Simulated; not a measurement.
# Ti7O16, PBE: a self-consistent calculation at fixed positions

Program: an electronic-structure code (development build), plane waves with its own PAW datasets. The cell is a crystal's, with a point defect. It was generated, and needn't be a real material.

## Input

Lengths are in Å, energies in eV and positions fractional. Keys for the starting density, mixing and convergence are left out.

```yaml
crystal:
  lattice:
    - [4.63579768, 4.63579768, 0.0]
    - [-4.63579768, 4.63579768, 0.0]
    - [0.0, 0.0, 5.98017901]
  atoms:
    - { symbol: Ti, position: [0.0, 0.0, 0.5] }
    - { symbol: Ti, position: [0.5, 0.5, 0.0] }
    - { symbol: Ti, position: [0.5, 0.5, 0.5] }
    - { symbol: Ti, position: [0.5, 0.0, 0.25] }
    - { symbol: Ti, position: [0.5, 0.0, 0.75] }
    - { symbol: Ti, position: [0.0, 0.5, 0.25] }
    - { symbol: Ti, position: [0.0, 0.5, 0.75] }
    - { symbol: O, position: [0.304, 0.0, 0.0], spin: 0.3333 }
    - { symbol: O, position: [0.304, 0.0, 0.5] }
    - { symbol: O, position: [0.804, 0.5, 0.0] }
    - { symbol: O, position: [0.804, 0.5, 0.5] }
    - { symbol: O, position: [0.696, 0.0, 0.0], spin: 0.3333 }
    - { symbol: O, position: [0.696, 0.0, 0.5] }
    - { symbol: O, position: [0.196, 0.5, 0.0] }
    - { symbol: O, position: [0.196, 0.5, 0.5] }
    - { symbol: O, position: [0.5, 0.696, 0.25] }
    - { symbol: O, position: [0.5, 0.696, 0.75] }
    - { symbol: O, position: [0.0, 0.196, 0.25], spin: 0.3333 }
    - { symbol: O, position: [0.0, 0.196, 0.75], spin: 0.3333 }
    - { symbol: O, position: [0.5, 0.304, 0.25] }
    - { symbol: O, position: [0.5, 0.304, 0.75] }
    - { symbol: O, position: [0.0, 0.804, 0.25], spin: 0.3333 }
    - { symbol: O, position: [0.0, 0.804, 0.75], spin: 0.3333 }
kpoints:
  mp_grid: { grid: [3, 3, 3], shift: [0.0, 0.0, 0.5] }
magnetization:
  spin_polarized: true
scf:
  occupations: { method: fermi_dirac }
hamiltonian:
  pseudopotentials: { kind: paw }
  xc: pbe
basis:
  ecutwfc: 420
total_charge: -2
```

## Result

- Free energy: -26579.3551 eV per cell, -1155.6241 eV per atom (its zero depends on the PAW datasets)
- Energy extrapolated to zero smearing: -26579.2196 eV per cell
- Valence electrons: 182
- k-points at the start of the run: 8
- Spin: collinear
- Total spin moment of the cell: about 1.8 μB

Electrons near each atom are the smooth valence density's integral over a sphere (radii in Å: Ti 1.40, O 0.95). The spheres may overlap, only waves up to 11 Å⁻¹ are summed, and the values aren't ionic charges. The spin moments are the program's own, from other spheres that don't overlap.

| Atom | Electrons | Spin moment, μB |
|---|---|---|
| Ti 1 | 11.81 | -0.05 |
| Ti 2 | 11.84 | -0.01 |
| Ti 3 | 11.85 | -0.01 |
| Ti 4 | 11.86 | -0.02 |
| Ti 5 | 11.86 | -0.02 |
| Ti 6 | 11.85 | -0.03 |
| Ti 7 | 11.85 | -0.03 |
| O 8 | 5.59 | 0.20 |
| O 9 | 5.77 | 0.04 |
| O 10 | 5.76 | 0.02 |
| O 11 | 5.76 | 0.04 |
| O 12 | 5.59 | 0.20 |
| O 13 | 5.77 | 0.04 |
| O 14 | 5.76 | 0.02 |
| O 15 | 5.76 | 0.04 |
| O 16 | 5.77 | 0.01 |
| O 17 | 5.77 | 0.01 |
| O 18 | 5.58 | 0.27 |
| O 19 | 5.58 | 0.27 |
| O 20 | 5.77 | 0.01 |
| O 21 | 5.77 | 0.01 |
| O 22 | 5.58 | 0.27 |
| O 23 | 5.58 | 0.27 |

Long-wave Fourier components of the smooth valence density, as its integral over the cell times exp(-iG·r), in electrons:

| h k l | d, Å | Re | Im |
|---|---|---|---|
| 0 1 0 | 6.556 | -10.2 | 0.00 |
| 1 0 0 | 6.556 | -10.2 | 0.00 |
| 0 0 1 | 5.980 | -10.0 | 0.00 |
| 1 1 0 | 4.636 | -9.23 | 0.00 |
| 1 -1 0 | 4.636 | -9.23 | 0.00 |
| 0 1 1 | 4.418 | -8.96 | 0.00 |
| 0 1 -1 | 4.418 | -8.96 | 0.00 |
| 1 0 1 | 4.418 | -9.00 | 0.00 |
| 1 0 -1 | 4.418 | -9.00 | 0.00 |
| 1 1 1 | 3.664 | -8.16 | 0.00 |
| 1 1 -1 | 3.664 | -8.16 | 0.00 |
| 1 -1 1 | 3.664 | -8.16 | 0.00 |
| 1 -1 -1 | 3.664 | -8.16 | 0.00 |
| 0 2 0 | 3.278 | 61.5 | 0.00 |

This state isn't known to be the ground state.
